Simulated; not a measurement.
# Cs2Ni2Cl6, r2SCAN: a self-consistent calculation at fixed positions

Program: an electronic-structure code (development build), plane waves with its own PAW datasets. The cell matches entry 2007344 of the Crystallography Open Database, at 1.033 times its volume per atom.

## Input

Lengths are in Å, energies in eV and positions fractional. Keys for the starting density, mixing and convergence are left out.

```yaml
crystal:
  lattice:
    - [7.24989098, 0.0, 0.0]
    - [-3.62494549, 6.27859162, 0.0]
    - [0.0, 0.0, 6.00939228]
  atoms:
    - { symbol: Cs, position: [0.3333, 0.6667, 0.75] }
    - { symbol: Cs, position: [0.6666, 0.3333, 0.25] }
    - { symbol: Ni, position: [0.0, 0.0, 0.0] }
    - { symbol: Ni, position: [0.0, 0.0, 0.5] }
    - { symbol: Cl, position: [0.15346, 0.30692, 0.25] }
    - { symbol: Cl, position: [0.84654, 0.15346, 0.75] }
    - { symbol: Cl, position: [0.69308, 0.84654, 0.25] }
    - { symbol: Cl, position: [0.84654, 0.69308, 0.75] }
    - { symbol: Cl, position: [0.15346, 0.84654, 0.25] }
    - { symbol: Cl, position: [0.30692, 0.15346, 0.75] }
kpoints:
  mp_grid: { grid: [3, 3, 3], shift: [0.0, 0.0, 0.0] }
magnetization:
  spin_polarized: false
scf:
  occupations: { method: fermi_dirac }
  lower_state_search: "off"
hamiltonian:
  pseudopotentials: { kind: paw }
  xc: r2scan
basis:
  ecutwfc: 500
```

## Result

- Free energy: -29576.9801 eV per cell, -2957.6980 eV per atom (its zero depends on the PAW datasets)
- Energy extrapolated to zero smearing: -29576.7714 eV per cell
- Valence electrons: 96
- k-points at the start of the run: 8
- Spin: not polarised

Electrons near each atom are the smooth valence density's integral over a sphere (radii in Å: Cs 1.40, Ni 1.38, Cl 1.28). The spheres may overlap, only waves up to 11 Å⁻¹ are summed, and the values aren't ionic charges.

| Atom | Electrons |
|---|---|
| Cs 1 | 6.68 |
| Cs 2 | 6.68 |
| Ni 3 | 17.27 |
| Ni 4 | 17.27 |
| Cl 5 | 6.23 |
| Cl 6 | 6.22 |
| Cl 7 | 6.22 |
| Cl 8 | 6.23 |
| Cl 9 | 6.22 |
| Cl 10 | 6.22 |

Long-wave Fourier components of the smooth valence density, as its integral over the cell times exp(-iG·r), in electrons:

| h k l | d, Å | Re | Im |
|---|---|---|---|
| 0 1 0 | 6.279 | 36.0 | 0.00 |
| 1 0 0 | 6.279 | 36.0 | 0.00 |
| 1 -1 0 | 6.279 | 36.0 | 0.00 |
| 0 1 1 | 4.341 | -1.65 | 0.00 |
| 0 1 -1 | 4.341 | 1.65 | 0.00 |
| 1 0 1 | 4.341 | 1.65 | 0.00 |
| 1 0 -1 | 4.341 | -1.65 | 0.00 |
| 1 -1 1 | 4.341 | -1.65 | 0.00 |
| 1 -1 -1 | 4.341 | 1.65 | 0.00 |
| 1 1 0 | 3.625 | 28.9 | 0.00 |
| 1 -2 0 | 3.625 | 28.9 | 0.00 |
| 2 -1 0 | 3.625 | 28.9 | 0.01 |
| 0 2 0 | 3.139 | 13.4 | 0.00 |
| 2 0 0 | 3.139 | 13.4 | 0.00 |

This state isn't known to be the ground state.
